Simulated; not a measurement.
# S6Ba2Ag2Er2, PBE: a self-consistent calculation at fixed positions

Program: an electronic-structure code (development build), plane waves with its own PAW datasets. The cell is strained, with displaced atoms. It was generated, and needn't be a real material.

## Input

Lengths are in Å, energies in eV and positions fractional. Keys for the starting density, mixing and convergence are left out.

```yaml
crystal:
  lattice:
    - [-0.0205, 4.206794, -0.118963]
    - [8.485508, -2.147676, 0.184039]
    - [1.784629, 0.235543, -7.998429]
  atoms:
    - { symbol: S, position: [0.512645, 0.983308, 0.495282] }
    - { symbol: S, position: [0.685981, 0.358703, 0.705035] }
    - { symbol: S, position: [0.349785, 0.652813, 0.272977] }
    - { symbol: S, position: [0.987291, 0.992117, 0.010873] }
    - { symbol: S, position: [0.302853, 0.648131, 0.839923] }
    - { symbol: S, position: [0.692791, 0.353162, 0.122469] }
    - { symbol: Ba, position: [0.176547, 0.266356, 0.428689] }
    - { symbol: Ba, position: [0.817975, 0.714546, 0.585951] }
    - { symbol: Ag, position: [0.541754, 0.044844, 0.765966] }
    - { symbol: Ag, position: [0.522257, 0.976121, 0.197011] }
    - { symbol: Er, position: [0.182464, 0.321662, 0.918422] }
    - { symbol: Er, position: [0.814582, 0.660322, 0.085942] }
kpoints:
  mp_grid: { grid: [5, 2, 3], shift: [0.5, 0.0, 0.5] }
magnetization:
  spin_polarized: false
scf:
  occupations: { method: fermi_dirac }
  lower_state_search: "off"
hamiltonian:
  pseudopotentials: { kind: paw }
  xc: pbe
basis:
  ecutwfc: 420
```

## Result

- Free energy: -56681.4542 eV per cell, -4723.4545 eV per atom (its zero depends on the PAW datasets)
- Energy extrapolated to zero smearing: -56680.8573 eV per cell
- Valence electrons: 138
- k-points at the start of the run: 16
- Spin: not polarised

Electrons near each atom are the smooth valence density's integral over a sphere (radii in Å: S 1.32, Ba 1.40, Ag 1.40, Er 1.40). The spheres may overlap, only waves up to 11 Å⁻¹ are summed, and the values aren't ionic charges.

| Atom | Electrons |
|---|---|
| S 1 | 5.46 |
| S 2 | 5.41 |
| S 3 | 5.44 |
| S 4 | 5.37 |
| S 5 | 5.39 |
| S 6 | 5.43 |
| Ba 7 | 7.37 |
| Ba 8 | 7.44 |
| Ag 9 | 18.02 |
| Ag 10 | 18.08 |
| Er 11 | 20.03 |
| Er 12 | 20.10 |

Long-wave Fourier components of the smooth valence density, as the integral over the cell of the density times exp(-iG·r), in electrons:

| h k l | d, Å | Re | Im |
|---|---|---|---|
| 0 1 0 | 8.297 | 9.98 | -2.42 |
| 0 0 1 | 8.014 | 32.7 | 1.23 |
| 0 1 1 | 6.461 | 9.26 | -0.99 |
| 0 1 -1 | 5.253 | -27.8 | -0.85 |
| 0 2 0 | 4.149 | 2.48 | -5.54 |
| 1 -1 0 | 4.094 | -7.59 | 3.67 |
| 1 0 0 | 4.051 | -17.7 | 7.23 |
| 0 2 1 | 4.036 | -3.85 | -2.80 |
| 0 0 2 | 4.007 | -4.65 | -8.93 |
| 0 1 2 | 3.936 | 6.16 | -4.31 |
| 1 0 1 | 3.781 | 16.5 | 1.35 |
| 1 -1 1 | 3.656 | 5.01 | -1.52 |
| 1 -1 -1 | 3.636 | 14.0 | 1.79 |
| 1 0 -1 | 3.470 | -0.60 | 0.86 |

This state isn't known to be the ground state. Spin polarisation was switched off, and a magnetic state may lie much lower.
